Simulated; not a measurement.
# Gd2Zn6Ge3, PBE: a self-consistent calculation at fixed positions

Program: an electronic-structure code (development build), plane waves with its own PAW datasets. The cell is strained, with displaced atoms. It was generated, and needn't be a real material.

## Input

Lengths are in Å, energies in eV and positions fractional. Keys for the starting density, mixing and convergence are left out.

```yaml
crystal:
  lattice:
    - [3.807623, 6.676518, 0.033227]
    - [-3.845571, 6.698428, -0.018856]
    - [0.027636, 0.004402, 4.096274]
  atoms:
    - { symbol: Gd, position: [0.33628, 0.339676, 0.960018] }
    - { symbol: Gd, position: [0.652181, 0.614887, 0.963203] }
    - { symbol: Zn, position: [0.718435, 0.343022, 0.592827] }
    - { symbol: Zn, position: [0.283896, 0.032821, 0.557388] }
    - { symbol: Zn, position: [0.992453, 0.693143, 0.440838] }
    - { symbol: Ge, position: [0.397572, 0.580123, 0.465721] }
    - { symbol: Ge, position: [0.579131, 0.038745, 0.505533] }
    - { symbol: Ge, position: [0.984901, 0.371845, 0.476066] }
    - { symbol: Zn, position: [0.152112, 0.825997, 0.980442] }
    - { symbol: Zn, position: [0.833103, 0.996849, 0.055273] }
    - { symbol: Zn, position: [0.034031, 0.168921, 0.032431] }
kpoints:
  mp_grid: { grid: [3, 3, 5], shift: [0.5, 0.0, 0.5] }
magnetization:
  spin_polarized: false
scf:
  occupations: { method: fermi_dirac }
  lower_state_search: "off"
hamiltonian:
  pseudopotentials: { kind: paw }
  xc: pbe
basis:
  ecutwfc: 420
```

## Result

- Free energy: -51450.5547 eV per cell, -4677.3232 eV per atom (its zero depends on the PAW datasets)
- Energy extrapolated to zero smearing: -51449.7061 eV per cell
- Valence electrons: 150
- k-points at the start of the run: 23
- Spin: not polarised

Electrons near each atom are the smooth valence density's integral over a sphere (radii in Å: Gd 1.40, Zn 1.40, Ge 1.40). The spheres may overlap, only waves up to 11 Å⁻¹ are summed, and the values aren't ionic charges.

| Atom | Electrons |
|---|---|
| Gd 1 | 15.91 |
| Gd 2 | 16.00 |
| Zn 3 | 11.77 |
| Zn 4 | 11.42 |
| Zn 5 | 11.22 |
| Ge 6 | 13.14 |
| Ge 7 | 13.01 |
| Ge 8 | 13.37 |
| Zn 9 | 11.53 |
| Zn 10 | 11.50 |
| Zn 11 | 11.65 |

Long-wave Fourier components of the smooth valence density, as its integral over the cell times exp(-iG·r), in electrons:

| h k l | d, Å | Re | Im |
|---|---|---|---|
| 1 1 0 | 6.687 | 7.35 | -4.62 |
| 0 1 0 | 6.659 | -5.64 | -9.81 |
| 1 0 0 | 6.626 | 3.08 | -2.23 |
| 0 0 1 | 4.096 | -5.92 | 3.77 |
| 1 2 0 | 3.862 | -15.3 | 22.3 |
| 2 1 0 | 3.843 | 5.74 | -7.01 |
| 1 -1 0 | 3.826 | 7.58 | -1.19 |
| 0 1 -1 | 3.506 | 1.02 | 5.70 |
| 1 0 1 | 3.504 | 8.13 | -12.5 |
| 1 1 1 | 3.496 | 20.8 | 2.09 |
| 1 1 -1 | 3.489 | 5.64 | 0.89 |
| 0 1 1 | 3.472 | 13.4 | 1.33 |
| 1 0 -1 | 3.464 | 7.13 | 9.25 |
| 2 2 0 | 3.344 | -19.0 | -5.28 |

This state isn't known to be the ground state.
